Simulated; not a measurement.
# Sn4O12Ba4, PBE +U: a self-consistent calculation at fixed positions

Program: an electronic-structure code (development build), plane waves with its own PAW datasets. The cell is a crystal's, with a point defect. It was generated, and needn't be a real material.

## Input

Lengths are in Å, energies in eV and positions fractional. Keys for the starting density, mixing and convergence are left out.

```yaml
crystal:
  lattice:
    - [4.11714916, 4.11714916, 0.0]
    - [-4.11714916, 4.11714916, 0.0]
    - [0.0, 0.0, 8.23429833]
  atoms:
    - { symbol: Sn, position: [0.0, 0.0, 0.0] }
    - { symbol: Sn, position: [0.0, 0.0, 0.5] }
    - { symbol: Sn, position: [0.5, 0.5, 0.014873456] }
    - { symbol: Sn, position: [0.5, 0.5, 0.485126544] }
    - { symbol: O, position: [0.25, 0.75, 0.0] }
    - { symbol: O, position: [0.25, 0.75, 0.5] }
    - { symbol: O, position: [0.75, 0.25, 0.0] }
    - { symbol: O, position: [0.75, 0.25, 0.5] }
    - { symbol: O, position: [0.25, 0.25, 0.0] }
    - { symbol: O, position: [0.25, 0.25, 0.5] }
    - { symbol: O, position: [0.75, 0.75, 0.0] }
    - { symbol: O, position: [0.75, 0.75, 0.5] }
    - { symbol: O, position: [0.0, 0.0, 0.25] }
    - { symbol: O, position: [0.0, 0.0, 0.75] }
    - { symbol: O, position: [0.5, 0.5, 0.25] }
    - { symbol: O, position: [0.5, 0.5, 0.75], spin: 1.0 }
    - { symbol: Ba, position: [0.5, 0.0, 0.25] }
    - { symbol: Ba, position: [0.5, 0.0, 0.75] }
    - { symbol: Ba, position: [0.0, 0.5, 0.25] }
    - { symbol: Ba, position: [0.0, 0.5, 0.75] }
kpoints:
  mp_grid: { grid: [3, 3, 3], shift: [0.5, 0.5, 0.5] }
magnetization:
  spin_polarized: true
scf:
  occupations: { method: fermi_dirac, width: 0.0371 }
hamiltonian:
  pseudopotentials: { kind: paw }
  xc: pbe
  hubbard:
    projectors: all-electron-ortho-atomic
    sites: [{ species: O, l: p, u_eff: 5.91 }]
basis:
  ecutwfc: 420
total_charge: 1
```

## Result

- Free energy: -54705.5921 eV per cell, -2735.2796 eV per atom (its zero depends on the PAW datasets)
- Energy extrapolated to zero smearing: -54705.5921 eV per cell
- Valence electrons: 167
- k-points at the start of the run: 14 (the crystal's symmetry wasn't imposed)
- Spin: collinear
- Total spin moment of the cell: about 1.0 μB

Electrons near each atom are the smooth valence density's integral over a sphere (radii in Å: Sn 1.40, O 0.95, Ba 1.40). The spheres may overlap, only waves up to 11 Å⁻¹ are summed, and the values aren't ionic charges. The spin moments are the program's own, from other spheres that don't overlap.

| Atom | Electrons | Spin moment, μB |
|---|---|---|
| Sn 1 | 12.63 | 0.00 |
| Sn 2 | 12.63 | 0.00 |
| Sn 3 | 12.70 | 0.00 |
| Sn 4 | 12.70 | 0.00 |
| O 5 | 5.79 | 0.00 |
| O 6 | 5.79 | 0.00 |
| O 7 | 5.79 | 0.00 |
| O 8 | 5.79 | 0.00 |
| O 9 | 5.79 | 0.01 |
| O 10 | 5.79 | 0.01 |
| O 11 | 5.79 | 0.01 |
| O 12 | 5.79 | 0.01 |
| O 13 | 5.79 | 0.00 |
| O 14 | 5.79 | 0.00 |
| O 15 | 5.90 | 0.00 |
| O 16 | 5.50 | 0.82 |
| Ba 17 | 7.36 | 0.00 |
| Ba 18 | 7.35 | 0.01 |
| Ba 19 | 7.36 | 0.00 |
| Ba 20 | 7.35 | 0.01 |

Long-wave Fourier components of the smooth valence density, as its integral over the cell times exp(-iG·r), in electrons:

| h k l | d, Å | Re | Im |
|---|---|---|---|
| 0 0 1 | 8.234 | 0.00 | -2.53 |
| 0 1 0 | 5.822 | 0.30 | 0.00 |
| 1 0 0 | 5.822 | 0.30 | 0.00 |
| 0 1 1 | 4.754 | 0.00 | 2.24 |
| 0 1 -1 | 4.754 | 0.00 | -2.24 |
| 1 0 1 | 4.754 | 0.00 | 2.24 |
| 1 0 -1 | 4.754 | 0.00 | -2.24 |
| 0 0 2 | 4.117 | 39.2 | 0.00 |
| 1 1 0 | 4.117 | 39.0 | 0.00 |
| 1 -1 0 | 4.117 | 38.8 | 0.00 |
| 1 1 1 | 3.683 | 0.00 | -1.90 |
| 1 1 -1 | 3.683 | 0.00 | 1.90 |
| 1 -1 1 | 3.683 | 0.00 | -2.03 |
| 1 -1 -1 | 3.683 | 0.00 | 2.03 |

This state isn't known to be the ground state.
